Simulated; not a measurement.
# NiCl2O2H4, a composed functional: a self-consistent calculation at fixed positions

Program: an electronic-structure code (development build), plane waves with its own PAW datasets. The cell is a known structure type with other elements put in, at an estimated volume. It was generated, and needn't be a real material.

## Input

Lengths are in Å, energies in eV and positions fractional. Keys for the starting density, mixing and convergence are left out.

```yaml
crystal:
  lattice:
    - [3.69811821, 4.39241963, 0.0]
    - [3.69811821, -4.39241963, 0.0]
    - [0.55543107, 0.0, -3.64253324]
  atoms:
    - { symbol: Ni, position: [0.0, 0.0, 0.0] }
    - { symbol: Cl, position: [0.24089, 0.24089, 0.4415] }
    - { symbol: Cl, position: [0.75911, 0.75911, 0.5585] }
    - { symbol: O, position: [0.24432, 0.75568, 0.0] }
    - { symbol: O, position: [0.75568, 0.24432, 0.0] }
    - { symbol: H, position: [0.408189, 0.786764, 0.889308] }
    - { symbol: H, position: [0.213236, 0.591811, 0.110692] }
    - { symbol: H, position: [0.591811, 0.213236, 0.110692] }
    - { symbol: H, position: [0.786764, 0.408189, 0.889308] }
kpoints:
  mp_grid: { grid: [3, 3, 5], shift: [0.5, 0.5, 0.0] }
magnetization:
  spin_polarized: false
scf:
  occupations: { method: gaussian, width: 0.1924 }
  lower_state_search: "off"
hamiltonian:
  pseudopotentials: { kind: paw }
  xc: { exchange: rpw86, correlation: pbe }
basis:
  ecutwfc: 420
```

## Result

- Free energy: -9269.6635 eV per cell, -1029.9626 eV per atom (its zero depends on the PAW datasets)
- Energy extrapolated to zero smearing: -9269.5805 eV per cell
- Valence electrons: 48
- k-points at the start of the run: 16
- Spin: not polarised

Electrons near each atom are the smooth valence density's integral over a sphere (radii in Å: Ni 1.38, Cl 1.28, O 0.95, H 0.66). The spheres may overlap, only waves up to 11 Å⁻¹ are summed, and the values aren't ionic charges.

| Atom | Electrons |
|---|---|
| Ni 1 | 17.07 |
| Cl 2 | 6.16 |
| Cl 3 | 6.16 |
| O 4 | 5.99 |
| O 5 | 5.99 |
| H 6 | 1.04 |
| H 7 | 1.04 |
| H 8 | 1.04 |
| H 9 | 1.04 |

Long-wave Fourier components of the smooth valence density, as its integral over the cell times exp(-iG·r), in electrons:

| h k l | d, Å | Re | Im |
|---|---|---|---|
| 0 1 0 | 5.620 | 16.4 | 0.00 |
| 1 0 0 | 5.620 | 16.4 | 0.00 |
| 1 -1 0 | 4.392 | 13.0 | 0.00 |
| 1 1 0 | 3.656 | 16.7 | 0.00 |
| 0 0 1 | 3.643 | 17.9 | 0.00 |
| 0 1 1 | 3.232 | 10.3 | 0.00 |
| 1 0 1 | 3.232 | 10.3 | 0.00 |
| 0 1 -1 | 2.907 | 15.5 | 0.00 |
| 1 0 -1 | 2.907 | 15.5 | 0.00 |
| 0 2 0 | 2.810 | -2.41 | 0.00 |
| 2 0 0 | 2.810 | -2.41 | 0.00 |
| 1 -1 1 | 2.804 | -2.41 | 0.00 |
| 1 -1 -1 | 2.804 | -2.41 | 0.00 |
| 1 1 1 | 2.800 | 28.6 | 0.00 |

This state isn't known to be the ground state.
